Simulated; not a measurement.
# H6Nb2O6, PBE: a self-consistent calculation at fixed positions

Program: an electronic-structure code (development build), plane waves with its own PAW datasets. The cell is a known structure type with other elements put in, then strained and with its atoms displaced. It was generated, and needn't be a real material.

## Input

Lengths are in Å, energies in eV and positions fractional. Keys for the starting density, mixing and convergence are left out.

```yaml
crystal:
  lattice:
    - [5.928116, 0.015487, 0.007501]
    - [-2.950646, 5.079499, -0.052178]
    - [0.004238, -0.031592, 3.286005]
  atoms:
    - { symbol: H, position: [0.222922, 0.14434, 0.278082] }
    - { symbol: H, position: [0.086784, 0.222092, 0.759542] }
    - { symbol: H, position: [0.859905, 0.095732, 0.230133] }
    - { symbol: H, position: [0.78016, 0.86502, 0.752951] }
    - { symbol: H, position: [0.908486, 0.773374, 0.262237] }
    - { symbol: H, position: [0.129652, 0.901295, 0.75312] }
    - { symbol: Nb, position: [0.328619, 0.670436, 0.242386] }
    - { symbol: Nb, position: [0.657954, 0.321982, 0.741096] }
    - { symbol: O, position: [0.389086, 0.288353, 0.233948] }
    - { symbol: O, position: [0.088505, 0.40225, 0.770789] }
    - { symbol: O, position: [0.688325, 0.095822, 0.236872] }
    - { symbol: O, position: [0.603175, 0.666034, 0.754828] }
    - { symbol: O, position: [0.923179, 0.616509, 0.228108] }
    - { symbol: O, position: [0.301994, 0.913161, 0.766675] }
kpoints:
  mp_grid: { grid: [4, 4, 6], shift: [0.5, 0.0, 0.5] }
magnetization:
  spin_polarized: false
scf:
  occupations: { method: fermi_dirac }
  lower_state_search: "off"
hamiltonian:
  pseudopotentials: { kind: paw }
  xc: pbe
basis:
  ecutwfc: 420
```

## Result

- Free energy: -12603.7446 eV per cell, -900.2675 eV per atom (its zero depends on the PAW datasets)
- Energy extrapolated to zero smearing: -12603.6363 eV per cell
- Valence electrons: 68
- k-points at the start of the run: 48
- Spin: not polarised

Electrons near each atom are the smooth valence density's integral over a sphere (radii in Å: H 0.66, Nb 1.40, O 0.95). The spheres may overlap, only waves up to 11 Å⁻¹ are summed, and the values aren't ionic charges.

| Atom | Electrons |
|---|---|
| H 1 | 1.15 |
| H 2 | 0.88 |
| H 3 | 0.95 |
| H 4 | 0.78 |
| H 5 | 1.06 |
| H 6 | 1.01 |
| Nb 7 | 11.24 |
| Nb 8 | 11.30 |
| O 9 | 5.91 |
| O 10 | 5.82 |
| O 11 | 5.87 |
| O 12 | 5.76 |
| O 13 | 5.87 |
| O 14 | 5.88 |

Long-wave Fourier components of the smooth valence density, as its integral over the cell times exp(-iG·r), in electrons:

| h k l | d, Å | Re | Im |
|---|---|---|---|
| 1 0 0 | 5.134 | -10.4 | -1.07 |
| 1 -1 0 | 5.110 | -11.2 | -1.87 |
| 0 1 0 | 5.087 | -9.96 | -0.57 |
| 0 0 1 | 3.285 | 2.68 | 0.05 |
| 2 -1 0 | 2.964 | 3.32 | 1.44 |
| 1 1 0 | 2.950 | 3.90 | 1.40 |
| 1 -2 0 | 2.937 | 2.76 | -1.23 |
| 0 1 -1 | 2.784 | -3.84 | 1.32 |
| 1 -1 1 | 2.779 | 2.56 | 1.26 |
| 1 0 -1 | 2.777 | 3.81 | -0.38 |
| 1 0 1 | 2.758 | -3.08 | -1.17 |
| 1 -1 -1 | 2.749 | -3.80 | -0.54 |
| 0 1 1 | 2.736 | 2.97 | -0.61 |
| 2 0 0 | 2.567 | -6.07 | -0.87 |

This state isn't known to be the ground state.
